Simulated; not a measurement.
# O6HfNa2H6, PBE: a self-consistent calculation at fixed positions

Program: an electronic-structure code (development build), plane waves with its own PAW datasets. The cell is strained, with displaced atoms. It was generated, and needn't be a real material.

## Input

Lengths are in Å, energies in eV and positions fractional. Keys for the starting density, mixing and convergence are left out.

```yaml
crystal:
  lattice:
    - [2.93443, 1.773385, 4.649957]
    - [-2.905354, 1.867939, 4.596939]
    - [0.096424, -3.33637, 4.511878]
  atoms:
    - { symbol: O, position: [0.577231, 0.869969, 0.311881] }
    - { symbol: O, position: [0.29391, 0.579057, 0.862538] }
    - { symbol: O, position: [0.870159, 0.27542, 0.597877] }
    - { symbol: O, position: [0.40695, 0.137528, 0.706879] }
    - { symbol: O, position: [0.73077, 0.406225, 0.137733] }
    - { symbol: O, position: [0.143733, 0.706566, 0.411116] }
    - { symbol: Hf, position: [0.512298, 0.481085, 0.497915] }
    - { symbol: Na, position: [0.847338, 0.829517, 0.822841] }
    - { symbol: Na, position: [0.173285, 0.156865, 0.162908] }
    - { symbol: H, position: [0.638118, 0.937696, 0.372816] }
    - { symbol: H, position: [0.375791, 0.638185, 0.934529] }
    - { symbol: H, position: [0.942452, 0.347958, 0.667163] }
    - { symbol: H, position: [0.369744, 0.067768, 0.620036] }
    - { symbol: H, position: [0.623293, 0.372476, 0.043751] }
    - { symbol: H, position: [0.051867, 0.650907, 0.340149] }
kpoints:
  mp_grid: { grid: [4, 4, 4], shift: [0.5, 0.5, 0.0] }
magnetization:
  spin_polarized: false
scf:
  occupations: { method: cold, width: 0.1156 }
  lower_state_search: "off"
hamiltonian:
  pseudopotentials: { kind: paw }
  xc: pbe
basis:
  ecutwfc: 420
```

## Result

- Free energy: -22202.1365 eV per cell, -1480.1424 eV per atom (its zero depends on the PAW datasets)
- Energy extrapolated to zero smearing: -22202.1365 eV per cell
- Valence electrons: 86
- k-points at the start of the run: 32
- Spin: not polarised

Electrons near each atom are the smooth valence density's integral over a sphere (radii in Å: O 0.95, Hf 1.40, Na 1.40, H 0.66). The spheres may overlap, only waves up to 11 Å⁻¹ are summed, and the values aren't ionic charges.

| Atom | Electrons |
|---|---|
| O 1 | 5.97 |
| O 2 | 5.91 |
| O 3 | 5.90 |
| O 4 | 5.99 |
| O 5 | 5.85 |
| O 6 | 5.87 |
| Hf 7 | 24.77 |
| Na 8 | 8.43 |
| Na 9 | 8.47 |
| H 10 | 1.36 |
| H 11 | 1.03 |
| H 12 | 1.01 |
| H 13 | 1.27 |
| H 14 | 0.77 |
| H 15 | 0.95 |

Long-wave Fourier components of the smooth valence density, as its integral over the cell times exp(-iG·r), in electrons:

| h k l | d, Å | Re | Im |
|---|---|---|---|
| 0 1 0 | 4.832 | -18.2 | -2.93 |
| 1 0 0 | 4.765 | -18.4 | 0.53 |
| 0 0 1 | 4.755 | -20.0 | 0.59 |
| 1 1 1 | 4.582 | -34.2 | -1.37 |
| 1 1 0 | 4.213 | 16.7 | 0.61 |
| 1 0 1 | 4.112 | 17.1 | -1.05 |
| 0 1 1 | 3.977 | 15.0 | 1.23 |
| 0 1 -1 | 3.003 | 15.7 | 1.25 |
| 1 0 -1 | 2.918 | 18.3 | -2.53 |
| 1 -1 0 | 2.918 | 16.2 | -3.70 |
| 2 1 1 | 2.885 | 6.27 | -0.72 |
| 1 2 1 | 2.866 | 7.78 | 3.11 |
| 1 1 2 | 2.802 | 6.17 | 0.47 |
| 1 1 -1 | 2.552 | -2.87 | -1.18 |

This state isn't known to be the ground state.
